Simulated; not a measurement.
# Be4, PBE: a self-consistent calculation at fixed positions

Program: an electronic-structure code (development build), plane waves with its own PAW datasets. The cell is strained, with displaced atoms. It was generated, and needn't be a real material.

## Input

Lengths are in Å, energies in eV and positions fractional. Keys for the starting density, mixing and convergence are left out.

```yaml
crystal:
  lattice:
    - [3.500944, 1.979322, -0.013806]
    - [-1.192494, 2.02351, -0.030005]
    - [2.359341, -0.068802, 3.639024]
  atoms:
    - { symbol: Be, position: [0.021087, 0.594414, 0.23678] }
    - { symbol: Be, position: [0.51559, 0.13632, 0.245014] }
    - { symbol: Be, position: [0.396594, 0.871688, 0.82931] }
    - { symbol: Be, position: [0.931011, 0.300689, 0.80464] }
kpoints:
  mp_grid: { grid: [5, 8, 5], shift: [0.5, 0.5, 0.5] }
magnetization:
  spin_polarized: false
scf:
  occupations: { method: fermi_dirac, width: 0.1176 }
  lower_state_search: "off"
hamiltonian:
  pseudopotentials: { kind: paw }
  xc: pbe
basis:
  ecutwfc: 420
```

## Result

- Free energy: -370.2552 eV per cell, -92.5638 eV per atom (its zero depends on the PAW datasets)
- Energy extrapolated to zero smearing: -370.2457 eV per cell
- Valence electrons: 8
- k-points at the start of the run: 100
- Spin: not polarised

Electrons near each atom are the smooth valence density's integral over a sphere (radii in Å: Be 1.31). The spheres may overlap, only waves up to 11 Å⁻¹ are summed, and the values aren't ionic charges.

| Atom | Electrons |
|---|---|
| Be 1 | 2.34 |
| Be 2 | 2.26 |
| Be 3 | 2.34 |
| Be 4 | 2.28 |

Long-wave Fourier components of the smooth valence density, as its integral over the cell times exp(-iG·r), in electrons:

| h k l | d, Å | Re | Im |
|---|---|---|---|
| 0 0 1 | 3.630 | 0.96 | -0.18 |
| 1 0 0 | 3.528 | 0.10 | -0.21 |
| 1 0 1 | 3.507 | 0.08 | -0.01 |
| 0 1 -1 | 2.251 | 0.03 | -0.12 |
| 0 1 0 | 2.217 | 0.04 | -0.11 |
| 1 0 -1 | 2.080 | 0.00 | -0.06 |
| 1 -1 1 | 2.044 | -0.30 | 0.04 |
| 1 1 0 | 2.012 | -0.13 | -0.05 |
| 2 0 1 | 2.010 | -0.13 | -0.04 |
| 0 0 2 | 1.815 | 0.17 | -0.07 |
| 1 -1 2 | 1.795 | -0.19 | 0.06 |
| 1 1 -1 | 1.779 | 0.12 | 0.07 |
| 1 -1 0 | 1.767 | 0.09 | 0.01 |
| 2 0 0 | 1.764 | -0.19 | -0.09 |

This state isn't known to be the ground state.
